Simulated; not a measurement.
# MnNi, PBE: a self-consistent calculation at fixed positions

Program: an electronic-structure code (development build), plane waves with its own PAW datasets. The cell is a known structure type with other elements put in, at an estimated volume, with no exact symmetry. It was generated, and needn't be a real material.

## Input

Lengths are in Å, energies in eV and positions fractional. Keys for the starting density, mixing and convergence are left out.

```yaml
crystal:
  lattice:
    - [2.64001174, 0.043269, -0.01002714]
    - [-1.34084705, 2.27063401, -0.05832878]
    - [0.19593602, -0.03165513, 4.10251851]
  atoms:
    - { symbol: Mn, position: [0.35039978, 0.683456277, 0.263905537], spin: 3.16, spin_axis: [0.0, 0.0, 1.0] }
    - { symbol: Ni, position: [0.661560702, 0.341841494, 0.735729364], spin: 1.4, spin_axis: [0.86603, 0.0, -0.5] }
kpoints:
  mp_grid: { grid: [8, 8, 5], shift: [0.0, 0.0, 0.5] }
magnetization:
  noncollinear: true
  spin_orbit: false
scf:
  occupations: { method: fermi_dirac, width: 0.0355 }
hamiltonian:
  pseudopotentials: { kind: paw }
  xc: pbe
basis:
  ecutwfc: 420
```

## Result

The moments were held by a constraint that the input above leaves out: spin_locking {"lock_directions": true}.

- Free energy: -9738.0410 eV per cell, -4869.0205 eV per atom (its zero depends on the PAW datasets)
- Energy extrapolated to zero smearing: -9738.0324 eV per cell
- Valence electrons: 33
- k-points at the start of the run: 162
- Spin: spinor wavefunctions
- Total spin moment of the cell: about (0.0, 0.0, 1.8) μB

Electrons near each atom are the smooth valence density's integral over a sphere (radii in Å: Mn 1.40, Ni 1.38). The spheres may overlap, only waves up to 11 Å⁻¹ are summed, and the values aren't ionic charges. The spin moments are the program's own, under a smooth weight round each atom that overlaps its neighbours', so an atom can show some of a neighbour's spin and they needn't add up to the total.

| Atom | Electrons | Spin moment (x, y, z), μB |
|---|---|---|
| Mn 1 | 14.65 | 0.00, 0.00, 1.67 |
| Ni 2 | 17.76 | 0.00, 0.00, 0.04 |

Long-wave Fourier components of the smooth valence density, as the integral over the cell of the density times exp(-iG·r), in electrons:

| h k l | d, Å | Re | Im |
|---|---|---|---|
| 0 0 1 | 4.101 | -2.44 | 3.17 |
| 1 0 0 | 2.295 | -11.1 | 3.01 |
| 0 1 0 | 2.292 | -9.75 | -1.98 |
| 1 -1 0 | 2.277 | -9.08 | -3.15 |
| 0 0 2 | 2.050 | -18.0 | -0.58 |
| 1 -1 1 | 2.040 | 16.9 | -0.43 |
| 0 1 -1 | 2.032 | -14.9 | 2.87 |
| 1 0 1 | 2.020 | -14.0 | -1.38 |
| 1 0 -1 | 1.986 | 15.6 | 0.84 |
| 0 1 1 | 1.970 | 16.0 | -2.45 |
| 1 -1 -1 | 1.945 | -14.7 | 1.00 |
| 1 -1 2 | 1.568 | 4.00 | 2.72 |
| 0 1 -2 | 1.556 | 8.68 | 1.37 |
| 1 0 2 | 1.545 | 9.36 | -2.23 |
